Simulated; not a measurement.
# Ba2Cu, a composed functional: a self-consistent calculation at fixed positions

Program: an electronic-structure code (development build), plane waves with its own PAW datasets. The cell is a known structure type with other elements put in, at an estimated volume. It was generated, and needn't be a real material.

## Input

Lengths are in Å, energies in eV and positions fractional. Keys for the starting density, mixing and convergence are left out.

```yaml
crystal:
  lattice:
    - [0.0, 4.043795, 0.0]
    - [4.043795, 0.0, 0.0]
    - [2.021898, 2.021898, -7.31253]
  atoms:
    - { symbol: Ba, position: [0.37, 0.37, 0.26] }
    - { symbol: Ba, position: [0.63, 0.63, 0.74] }
    - { symbol: Cu, position: [0.0, 0.0, 0.0] }
kpoints:
  mp_grid: { grid: [5, 5, 3], shift: [0.5, 0.5, 0.5] }
magnetization:
  spin_polarized: false
scf:
  occupations: { method: methfessel_paxton, width: 0.0603 }
  lower_state_search: "off"
hamiltonian:
  pseudopotentials: { kind: paw }
  xc:
    exchange: { pbe: { weight: 1.0, kappa: 1.03, mu: 0.1213 } }
    correlation: pbesol
basis:
  ecutwfc: 420
```

## Result

- Free energy: -18311.7713 eV per cell, -6103.9238 eV per atom (its zero depends on the PAW datasets)
- Energy extrapolated to zero smearing: -18311.7714 eV per cell
- Valence electrons: 39
- k-points at the start of the run: 24
- Spin: not polarised

Electrons near each atom are the smooth valence density's integral over a sphere (radii in Å: Ba 1.40, Cu 1.40). The spheres may overlap, only waves up to 11 Å⁻¹ are summed, and the values aren't ionic charges.

| Atom | Electrons |
|---|---|
| Ba 1 | 7.36 |
| Ba 2 | 7.36 |
| Cu 3 | 18.18 |

Long-wave Fourier components of the smooth valence density, as its integral over the cell times exp(-iG·r), in electrons:

| h k l | d, Å | Re | Im |
|---|---|---|---|
| 0 0 1 | 7.312 | 17.2 | 0.00 |
| 0 1 0 | 3.898 | 9.30 | 0.00 |
| 0 1 1 | 3.898 | 9.30 | 0.00 |
| 1 0 0 | 3.898 | 9.30 | 0.00 |
| 1 0 1 | 3.898 | 9.30 | 0.00 |
| 0 0 2 | 3.656 | 6.72 | 0.00 |
| 0 1 2 | 3.112 | 20.3 | 0.00 |
| 0 1 -1 | 3.112 | 20.3 | 0.00 |
| 1 0 2 | 3.112 | 20.3 | 0.00 |
| 1 0 -1 | 3.112 | 20.3 | 0.00 |
| 1 1 1 | 2.859 | 20.5 | 0.00 |
| 1 -1 0 | 2.859 | 20.5 | 0.00 |
| 1 1 0 | 2.663 | 13.2 | 0.00 |
| 1 1 2 | 2.663 | 13.2 | 0.00 |

This state isn't known to be the ground state.
